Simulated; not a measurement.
# Pd2LaGaAl2, a composed functional: a self-consistent calculation at fixed positions

Program: an electronic-structure code (development build), plane waves with its own PAW datasets. The cell is a crystal's, with a point defect. It was generated, and needn't be a real material.

## Input

Lengths are in Å, energies in eV and positions fractional. Keys for the starting density, mixing and convergence are left out.

```yaml
crystal:
  lattice:
    - [5.716319, -0.017654, 0.029942]
    - [-2.873448, 4.839005, 0.130716]
    - [0.022976, 0.129087, 4.353252]
  atoms:
    - { symbol: Pd, position: [0.329076, 0.655171, 0.999842] }
    - { symbol: Pd, position: [0.664943, 0.335963, 0.00382] }
    - { symbol: La, position: [0.006203, 0.999754, 0.997578] }
    - { symbol: Ga, position: [0.49883, 0.9937, 0.490438] }
    - { symbol: Al, position: [0.504545, 0.507372, 0.495901] }
    - { symbol: Al, position: [0.992785, 0.499917, 0.49422] }
kpoints:
  mp_grid: { grid: [2, 2, 3], shift: [0, 0, 0] }
magnetization:
  spin_polarized: false
scf:
  occupations: { method: fermi_dirac }
hamiltonian:
  pseudopotentials: { kind: paw }
  xc:
    exchange: pbe
    correlation: pbe
    exx: { coeff: 0.192, omega: 0.131 }
basis:
  ecutwfc: 420
```

## Result

The hybrid ran on the mesh above. Its free energy and density were then corrected to a 4×4×4 mesh, by adding the change that a PBE run showed between the two meshes.

- Free energy: -25067.2669 eV per cell, -4177.8778 eV per atom (its zero depends on the PAW datasets)
- Valence electrons: 66
- k-points at the start of the run: 8
- Spin: not polarised

Electrons near each atom are the smooth valence density's integral over a sphere (radii in Å: Pd 1.40, La 1.40, Ga 1.40, Al 1.40). The spheres may overlap, only waves up to 11 Å⁻¹ are summed, and the values aren't ionic charges.

| Atom | Electrons |
|---|---|
| Pd 1 | 17.37 |
| Pd 2 | 17.38 |
| La 3 | 8.11 |
| Ga 4 | 12.05 |
| Al 5 | 2.06 |
| Al 6 | 2.06 |

Long-wave Fourier components of the smooth valence density, as its integral over the cell times exp(-iG·r), in electrons:

| h k l | d, Å | Re | Im |
|---|---|---|---|
| 1 -1 0 | 4.932 | -18.2 | 0.15 |
| 1 0 0 | 4.903 | -18.9 | -0.52 |
| 0 1 0 | 4.824 | -1.36 | 0.08 |
| 0 0 1 | 4.347 | 22.1 | -0.97 |
| 0 1 1 | 3.330 | -17.3 | -1.10 |
| 1 0 1 | 3.319 | 2.02 | 0.38 |
| 1 -1 -1 | 3.296 | 2.60 | -1.15 |
| 1 -1 1 | 3.227 | 2.01 | 0.42 |
| 1 0 -1 | 3.191 | 1.35 | -1.15 |
| 0 1 -1 | 3.137 | -16.7 | -0.45 |
| 2 -1 0 | 2.858 | 34.0 | -0.32 |
| 1 -2 0 | 2.811 | 16.7 | -0.34 |
| 1 1 0 | 2.795 | 16.6 | 0.45 |
| 2 -2 0 | 2.466 | -0.12 | -0.52 |

This state isn't known to be the ground state.
